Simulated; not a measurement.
# Ti2N2Br2, LDA: a self-consistent calculation at fixed positions

Program: an electronic-structure code (development build), plane waves with its own PAW datasets. The cell is a known structure type with other elements put in, at an estimated volume. It was generated, and needn't be a real material.

## Input

Lengths are in Å, energies in eV and positions fractional. Keys for the starting density, mixing and convergence are left out.

```yaml
crystal:
  lattice:
    - [3.83006236, 0.0, 0.0]
    - [0.0, 3.52665114, 0.0]
    - [0.0, 0.0, 8.6259843]
  atoms:
    - { symbol: Ti, position: [0.25, 0.75, 0.1108], spin: 1, spin_axis: [-0.52959, 0.76114, 0.37443] }
    - { symbol: Ti, position: [0.75, 0.25, 0.8892], spin: 1, spin_axis: [0.35286, -0.23619, -0.90537] }
    - { symbol: "N", position: [0.25, 0.25, 0.945] }
    - { symbol: "N", position: [0.75, 0.75, 0.055] }
    - { symbol: Br, position: [0.25, 0.25, 0.328] }
    - { symbol: Br, position: [0.75, 0.75, 0.672] }
kpoints:
  mp_grid: { grid: [5, 5, 2], shift: [0.5, 0.0, 0.0] }
magnetization:
  noncollinear: true
  spin_orbit: false
scf:
  occupations: { method: fermi_dirac, width: 0.116 }
hamiltonian:
  pseudopotentials: { kind: paw }
  xc: lda
basis:
  ecutwfc: 420
```

## Result

- Free energy: -11043.6216 eV per cell, -1840.6036 eV per atom (its zero depends on the PAW datasets)
- Energy extrapolated to zero smearing: -11043.6200 eV per cell
- Valence electrons: 48
- k-points at the start of the run: 18
- Spin: spinor wavefunctions, with every site's spin moment under 0.01 μB

Electrons near each atom are the smooth valence density's integral over a sphere (radii in Å: Ti 1.40, N 1.02, Br 1.40). The spheres may overlap, only waves up to 11 Å⁻¹ are summed, and the values aren't ionic charges.

| Atom | Electrons |
|---|---|
| Ti 1 | 11.23 |
| Ti 2 | 11.23 |
| N 3 | 4.83 |
| N 4 | 4.83 |
| Br 5 | 6.08 |
| Br 6 | 6.08 |

Long-wave Fourier components of the smooth valence density, as its integral over the cell times exp(-iG·r), in electrons:

| h k l | d, Å | Re | Im |
|---|---|---|---|
| 0 0 1 | 8.626 | 20.1 | 0.00 |
| 0 0 2 | 4.313 | 4.64 | 0.00 |
| 1 0 1 | 3.501 | -13.9 | 0.00 |
| 1 0 -1 | 3.501 | 13.9 | 0.00 |
| 0 1 1 | 3.264 | 6.40 | 0.00 |
| 0 1 -1 | 3.264 | -6.40 | 0.00 |
| 0 0 3 | 2.875 | 1.74 | 0.00 |
| 1 0 2 | 2.864 | -5.16 | 0.00 |
| 1 0 -2 | 2.864 | 5.16 | 0.00 |
| 0 1 2 | 2.730 | 21.0 | 0.00 |
| 0 1 -2 | 2.730 | -21.0 | 0.00 |
| 1 1 0 | 2.594 | 2.58 | 0.00 |
| 1 -1 0 | 2.594 | -2.58 | 0.00 |
| 1 1 1 | 2.484 | 5.72 | 0.00 |

This state isn't known to be the ground state.
